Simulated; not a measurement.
# DyLiBi2O4, a composed functional +U: a self-consistent calculation at fixed positions

Program: an electronic-structure code (development build), plane waves with its own PAW datasets. The cell is a known structure type with other elements put in, then strained and with its atoms displaced. It was generated, and needn't be a real material.

## Input

Lengths are in Å, energies in eV and positions fractional. Keys for the starting density, mixing and convergence are left out.

```yaml
crystal:
  lattice:
    - [3.663552, -0.065132, 0.071637]
    - [-0.065132, 3.614218, 0.024373]
    - [0.169159, 0.057554, 8.74985]
  symmetry: { detect: false, time_reversal: true }
  atoms:
    - { symbol: Dy, position: [0.976642, 0.989034, 0.99676] }
    - { symbol: Li, position: [0.993321, 0.01542, 0.502303] }
    - { symbol: Bi, position: [0.486089, 0.508762, 0.728621] }
    - { symbol: Bi, position: [0.503702, 0.506104, 0.277295] }
    - { symbol: O, position: [0.518055, 0.986421, 0.846794] }
    - { symbol: O, position: [0.012221, 0.498594, 0.849235] }
    - { symbol: O, position: [0.478639, 0.993534, 0.141494] }
    - { symbol: O, position: [0.997316, 0.492568, 0.159078] }
kpoints:
  mp_grid: { grid: [5, 5, 2], shift: [0.5, 0.0, 0.5] }
magnetization:
  spin_polarized: false
scf:
  occupations: { method: fermi_dirac }
hamiltonian:
  pseudopotentials: { kind: paw }
  xc: { exchange: r2scan, correlation: pbe }
  hubbard:
    projectors: all-electron-ortho-atomic
    sites: [{ species: Dy, l: f, u: 7.61, j: 0.8 }]
basis:
  ecutwfc: 500
```

## Result

- Free energy: -37909.7755 eV per cell, -4738.7219 eV per atom (its zero depends on the PAW datasets)
- Energy extrapolated to zero smearing: -37909.6887 eV per cell
- Valence electrons: 77
- k-points at the start of the run: 25
- Spin: not polarised

Electrons near each atom are the smooth valence density's integral over a sphere (radii in Å: Dy 1.40, Li 1.40, Bi 1.40, O 0.95). The spheres may overlap, only waves up to 11 Å⁻¹ are summed, and the values aren't ionic charges.

| Atom | Electrons |
|---|---|
| Dy 1 | 18.18 |
| Li 2 | 2.53 |
| Bi 3 | 13.14 |
| Bi 4 | 13.00 |
| O 5 | 5.92 |
| O 6 | 5.92 |
| O 7 | 5.87 |
| O 8 | 5.88 |

Eigenvalues of the Hubbard occupation matrices (for one spin):

- Dy 1 4f: 0.01 0.03 0.51 1.00 1.00 1.00 1.00

Long-wave Fourier components of the smooth valence density, as its integral over the cell times exp(-iG·r), in electrons:

| h k l | d, Å | Re | Im |
|---|---|---|---|
| 0 0 1 | 8.744 | 25.3 | 0.56 |
| 0 0 2 | 4.372 | -9.18 | 1.28 |
| 1 0 0 | 3.660 | -2.60 | 1.15 |
| 0 1 0 | 3.612 | -2.50 | 2.01 |
| 1 0 1 | 3.424 | 14.5 | 1.65 |
| 0 1 1 | 3.356 | 14.3 | 1.76 |
| 1 0 -1 | 3.330 | 13.7 | 1.78 |
| 0 1 -1 | 3.322 | 15.2 | 0.62 |
| 0 0 3 | 2.915 | 0.31 | 0.20 |
| 1 0 2 | 2.862 | 26.2 | 2.52 |
| 0 1 2 | 2.805 | 28.0 | -0.42 |
| 0 1 -2 | 2.765 | 28.3 | 0.40 |
| 1 0 -2 | 2.754 | 27.1 | 2.01 |
| 1 -1 0 | 2.619 | 9.71 | 3.04 |

This state isn't known to be the ground state.
